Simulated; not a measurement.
# Cl8Na4Mn2, r2SCAN: a self-consistent calculation at fixed positions

Program: an electronic-structure code (development build), plane waves with its own PAW datasets. The cell is strained, with displaced atoms. It was generated, and needn't be a real material.

## Input

Lengths are in Å, energies in eV and positions fractional. Keys for the starting density, mixing and convergence are left out.

```yaml
crystal:
  lattice:
    - [7.086165, 0.004378, -0.055232]
    - [0.007492, 11.808563, 0.233275]
    - [-0.030764, 0.075923, 3.990315]
  atoms:
    - { symbol: Cl, position: [0.133129, 0.185526, 0.001026] }
    - { symbol: Cl, position: [0.872543, 0.809847, 0.995562] }
    - { symbol: Cl, position: [0.611673, 0.285659, 0.009767] }
    - { symbol: Cl, position: [0.379557, 0.701019, 0.991822] }
    - { symbol: Na, position: [0.411936, 0.171779, 0.546963] }
    - { symbol: Na, position: [0.572707, 0.828965, 0.493526] }
    - { symbol: Na, position: [0.924286, 0.316833, 0.509695] }
    - { symbol: Na, position: [0.076114, 0.670337, 0.494613] }
    - { symbol: Mn, position: [0.993435, 0.017789, 0.977826] }
    - { symbol: Mn, position: [0.491746, 0.498385, 0.003158] }
    - { symbol: Cl, position: [0.261705, 0.948681, 0.513234] }
    - { symbol: Cl, position: [0.77155, 0.053515, 0.503924] }
    - { symbol: Cl, position: [0.74762, 0.538804, 0.559419] }
    - { symbol: Cl, position: [0.251794, 0.462919, 0.515926] }
kpoints:
  mp_grid: { grid: [3, 2, 5], shift: [0.0, 0.0, 0.5] }
magnetization:
  spin_polarized: false
scf:
  occupations: { method: fermi_dirac }
  lower_state_search: "off"
hamiltonian:
  pseudopotentials: { kind: paw }
  xc: r2scan
basis:
  ecutwfc: 500
```

## Result

- Free energy: -22448.1098 eV per cell, -1603.4364 eV per atom (its zero depends on the PAW datasets)
- Energy extrapolated to zero smearing: -22447.8611 eV per cell
- Valence electrons: 122
- k-points at the start of the run: 16
- Spin: not polarised

Electrons near each atom are the smooth valence density's integral over a sphere (radii in Å: Cl 1.28, Na 1.40, Mn 1.40). The spheres may overlap, only waves up to 11 Å⁻¹ are summed, and the values aren't ionic charges.

| Atom | Electrons |
|---|---|
| Cl 1 | 6.32 |
| Cl 2 | 6.22 |
| Cl 3 | 6.23 |
| Cl 4 | 6.23 |
| Na 5 | 8.24 |
| Na 6 | 8.22 |
| Na 7 | 8.17 |
| Na 8 | 8.19 |
| Mn 9 | 14.01 |
| Mn 10 | 13.79 |
| Cl 11 | 6.20 |
| Cl 12 | 6.21 |
| Cl 13 | 6.19 |
| Cl 14 | 6.21 |

Long-wave Fourier components of the smooth valence density, as its integral over the cell times exp(-iG·r), in electrons:

| h k l | d, Å | Re | Im |
|---|---|---|---|
| 0 1 0 | 11.802 | 1.70 | -2.12 |
| 1 0 0 | 7.085 | -0.38 | -1.30 |
| 1 1 0 | 6.079 | 20.1 | -0.47 |
| 1 -1 0 | 6.070 | 19.1 | 3.12 |
| 0 2 0 | 5.901 | 8.92 | -4.73 |
| 1 2 0 | 4.538 | -8.60 | -4.83 |
| 1 -2 0 | 4.531 | 9.95 | 3.60 |
| 0 0 1 | 3.988 | -5.05 | 6.33 |
| 0 3 0 | 3.934 | -4.92 | -1.92 |
| 0 1 1 | 3.823 | 2.43 | -0.34 |
| 0 1 -1 | 3.734 | -1.37 | -2.38 |
| 2 0 0 | 3.543 | 21.3 | 4.71 |
| 1 0 -1 | 3.498 | -1.38 | -0.15 |
| 1 0 1 | 3.452 | -1.06 | 0.90 |

This state isn't known to be the ground state.
